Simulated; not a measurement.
# Ge2ThRu2, a composed functional: a self-consistent calculation at fixed positions

Program: an electronic-structure code (development build), plane waves with its own PAW datasets. The cell is a known structure type with other elements put in, at an estimated volume. It was generated, and needn't be a real material.

## Input

Lengths are in Å, energies in eV and positions fractional. Keys for the starting density, mixing and convergence are left out.

```yaml
crystal:
  lattice:
    - [0.0, 4.324349, 0.0]
    - [4.324349, 0.0, 0.0]
    - [2.162175, 2.162175, -5.045074]
  atoms:
    - { symbol: Ge, position: [0.375, 0.375, 0.25] }
    - { symbol: Ge, position: [0.625, 0.625, 0.75] }
    - { symbol: Th, position: [0.0, 0.0, 0.0] }
    - { symbol: Ru, position: [0.75, 0.25, 0.5] }
    - { symbol: Ru, position: [0.25, 0.75, 0.5] }
kpoints:
  mp_grid: { grid: [3, 3, 2], shift: [0, 0, 0] }
magnetization:
  spin_polarized: false
scf:
  occupations: { method: fermi_dirac, width: 0.0329 }
hamiltonian:
  pseudopotentials: { kind: paw }
  xc: { preset: r2scan0, exx: 0.147 }
basis:
  ecutwfc: 500
```

## Result

The hybrid ran on the mesh above. Its free energy and density were then corrected to a 5×5×4 mesh, by adding the change that an r2SCAN run showed between the two meshes.

- Free energy: -33630.5879 eV per cell, -6726.1176 eV per atom (its zero depends on the PAW datasets)
- Valence electrons: 72
- k-points at the start of the run: 8
- Spin: not polarised

Electrons near each atom are the smooth valence density's integral over a sphere (radii in Å: Ge 1.40, Th 1.40, Ru 1.40). The spheres may overlap, only waves up to 11 Å⁻¹ are summed, and the values aren't ionic charges.

| Atom | Electrons |
|---|---|
| Ge 1 | 13.38 |
| Ge 2 | 13.38 |
| Th 3 | 8.40 |
| Ru 4 | 15.29 |
| Ru 5 | 15.29 |

Long-wave Fourier components of the smooth valence density, as its integral over the cell times exp(-iG·r), in electrons:

| h k l | d, Å | Re | Im |
|---|---|---|---|
| 0 0 1 | 5.045 | -19.0 | 0.00 |
| 0 1 0 | 3.975 | -9.74 | 0.00 |
| 1 0 0 | 3.975 | -9.74 | 0.00 |
| 0 1 1 | 3.975 | -9.74 | 0.00 |
| 1 0 1 | 3.975 | -9.74 | 0.00 |
| 1 1 1 | 3.058 | 3.66 | 0.00 |
| 1 -1 0 | 3.058 | 3.66 | 0.00 |
| 0 1 2 | 2.655 | 15.5 | 0.00 |
| 0 1 -1 | 2.655 | 15.5 | 0.00 |
| 1 0 2 | 2.655 | 15.5 | 0.00 |
| 1 0 -1 | 2.655 | 15.5 | 0.00 |
| 1 1 0 | 2.615 | 19.4 | 0.00 |
| 1 1 2 | 2.615 | 19.5 | 0.00 |
| 1 -1 1 | 2.615 | 19.4 | 0.00 |

This state isn't known to be the ground state.
